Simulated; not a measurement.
# O2Sb4Ba4Mn4, r2SCAN: a self-consistent calculation at fixed positions

Program: an electronic-structure code (development build), plane waves with its own PAW datasets. The cell is strained, with displaced atoms. It was generated, and needn't be a real material.

## Input

Lengths are in Å, energies in eV and positions fractional. Keys for the starting density, mixing and convergence are left out.

```yaml
crystal:
  lattice:
    - [4.683717, 0.018887, 0.006824]
    - [-2.325502, 4.015277, -0.001368]
    - [0.029033, 0.010039, 19.783173]
  atoms:
    - { symbol: O, position: [0.321728, 0.653667, 0.75528] }
    - { symbol: O, position: [0.665606, 0.317791, 0.25207] }
    - { symbol: Sb, position: [0.332887, 0.67547, 0.386532] }
    - { symbol: Sb, position: [0.680671, 0.33504, 0.887608] }
    - { symbol: Sb, position: [0.319872, 0.657743, 0.112754] }
    - { symbol: Sb, position: [0.637473, 0.3157, 0.60924] }
    - { symbol: Ba, position: [0.003021, 0.002535, 0.250953] }
    - { symbol: Ba, position: [0.988901, 0.994384, 0.751174] }
    - { symbol: Ba, position: [0.978021, 0.993296, 0.999408] }
    - { symbol: Ba, position: [0.005865, 0.032037, 0.499767] }
    - { symbol: Mn, position: [0.345874, 0.702571, 0.648642] }
    - { symbol: Mn, position: [0.689678, 0.361235, 0.148735] }
    - { symbol: Mn, position: [0.32969, 0.671855, 0.848773] }
    - { symbol: Mn, position: [0.663142, 0.306816, 0.349298] }
kpoints:
  mp_grid: { grid: [5, 5, 1], shift: [0.5, 0.0, 0.5] }
magnetization:
  spin_polarized: false
scf:
  occupations: { method: fermi_dirac }
  lower_state_search: "off"
hamiltonian:
  pseudopotentials: { kind: paw }
  xc: r2scan
basis:
  ecutwfc: 500
```

## Result

- Free energy: -66608.7667 eV per cell, -4757.7691 eV per atom (its zero depends on the PAW datasets)
- Energy extrapolated to zero smearing: -66608.4094 eV per cell
- Valence electrons: 172
- k-points at the start of the run: 13
- Spin: not polarised

Electrons near each atom are the smooth valence density's integral over a sphere (radii in Å: O 0.95, Sb 1.40, Ba 1.40, Mn 1.40). The spheres may overlap, only waves up to 11 Å⁻¹ are summed, and the values aren't ionic charges.

| Atom | Electrons |
|---|---|
| O 1 | 5.67 |
| O 2 | 5.66 |
| Sb 3 | 13.19 |
| Sb 4 | 13.18 |
| Sb 5 | 13.19 |
| Sb 6 | 13.20 |
| Ba 7 | 7.41 |
| Ba 8 | 7.40 |
| Ba 9 | 7.36 |
| Ba 10 | 7.37 |
| Mn 11 | 14.22 |
| Mn 12 | 14.27 |
| Mn 13 | 14.55 |
| Mn 14 | 14.43 |

Long-wave Fourier components of the smooth valence density, as its integral over the cell times exp(-iG·r), in electrons:

| h k l | d, Å | Re | Im |
|---|---|---|---|
| 0 0 1 | 19.783 | -0.06 | -0.29 |
| 0 0 2 | 9.892 | -20.2 | 0.73 |
| 0 0 3 | 6.594 | -0.95 | 0.56 |
| 0 0 4 | 4.946 | -51.5 | -3.50 |
| 1 0 0 | 4.062 | -29.1 | 0.45 |
| 1 -1 0 | 4.034 | -34.6 | 0.84 |
| 0 1 0 | 4.025 | -26.3 | -0.09 |
| 1 0 1 | 3.982 | 22.2 | -0.23 |
| 1 0 -1 | 3.977 | -13.8 | 3.94 |
| 0 0 5 | 3.957 | 1.04 | 1.45 |
| 1 -1 1 | 3.954 | -15.8 | 0.57 |
| 1 -1 -1 | 3.951 | 17.3 | -0.11 |
| 0 1 1 | 3.945 | -23.6 | 4.15 |
| 0 1 -1 | 3.943 | 13.8 | -0.07 |

This state isn't known to be the ground state.
